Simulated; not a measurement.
# Mo2As2N2, PBE: a self-consistent calculation at fixed positions

Program: an electronic-structure code (development build), plane waves with its own PAW datasets. The cell is a known structure type with other elements put in, then strained and with its atoms displaced. It was generated, and needn't be a real material.

## Input

Lengths are in Å, energies in eV and positions fractional. Keys for the starting density, mixing and convergence are left out.

```yaml
crystal:
  lattice:
    - [3.05656, 0.056461, -0.040859]
    - [0.056461, 3.325107, -0.017871]
    - [-0.103441, -0.045243, 8.318214]
  atoms:
    - { symbol: Mo, position: [0.062111, 0.470264, 0.903771], spin: 2, spin_axis: [0.84271, -0.12082, -0.52463] }
    - { symbol: Mo, position: [0.54989, 0.018021, 0.096013], spin: 2, spin_axis: [0.52928, -0.84768, -0.03607] }
    - { symbol: As, position: [0.022997, 0.537582, 0.320234] }
    - { symbol: As, position: [0.441952, 0.998522, 0.662869] }
    - { symbol: "N", position: [0.06666, 0.480402, 0.641762] }
    - { symbol: "N", position: [0.477733, 0.994937, 0.380275] }
kpoints:
  mp_grid: { grid: [6, 5, 2], shift: [0.5, 0.5, 0.0] }
magnetization:
  noncollinear: true
  spin_orbit: false
scf:
  occupations: { method: cold, width: 0.0987 }
hamiltonian:
  pseudopotentials: { kind: paw }
  xc: pbe
basis:
  ecutwfc: 420
```

## Result

- Free energy: -20387.2122 eV per cell, -3397.8687 eV per atom (its zero depends on the PAW datasets)
- Energy extrapolated to zero smearing: -20387.2121 eV per cell
- Valence electrons: 68
- k-points at the start of the run: 30
- Spin: spinor wavefunctions, with every site's spin moment under 0.01 μB

Electrons near each atom are the smooth valence density's integral over a sphere (radii in Å: Mo 1.40, As 1.40, N 1.02). The spheres may overlap, only waves up to 11 Å⁻¹ are summed, and the values aren't ionic charges.

| Atom | Electrons |
|---|---|
| Mo 1 | 12.68 |
| Mo 2 | 12.64 |
| As 3 | 13.96 |
| As 4 | 14.18 |
| N 5 | 4.81 |
| N 6 | 4.65 |

Long-wave Fourier components of the smooth valence density, as its integral over the cell times exp(-iG·r), in electrons:

| h k l | d, Å | Re | Im |
|---|---|---|---|
| 0 0 1 | 8.316 | 1.36 | -0.25 |
| 0 0 2 | 4.158 | -6.20 | -1.31 |
| 0 1 0 | 3.323 | 0.41 | -0.33 |
| 0 1 -1 | 3.097 | -4.09 | -6.58 |
| 0 1 1 | 3.075 | 1.48 | 0.93 |
| 1 0 0 | 3.054 | 0.12 | -7.43 |
| 1 0 -1 | 2.891 | -4.37 | 7.19 |
| 1 0 1 | 2.844 | 6.08 | -1.17 |
| 0 0 3 | 2.772 | 20.0 | 1.96 |
| 0 1 -2 | 2.609 | 3.80 | 19.0 |
| 0 1 2 | 2.583 | 0.74 | -22.8 |
| 1 0 -2 | 2.492 | -4.03 | -17.1 |
| 1 0 2 | 2.432 | -1.10 | 21.1 |
| 1 1 0 | 2.289 | -30.3 | 3.71 |

This state isn't known to be the ground state.
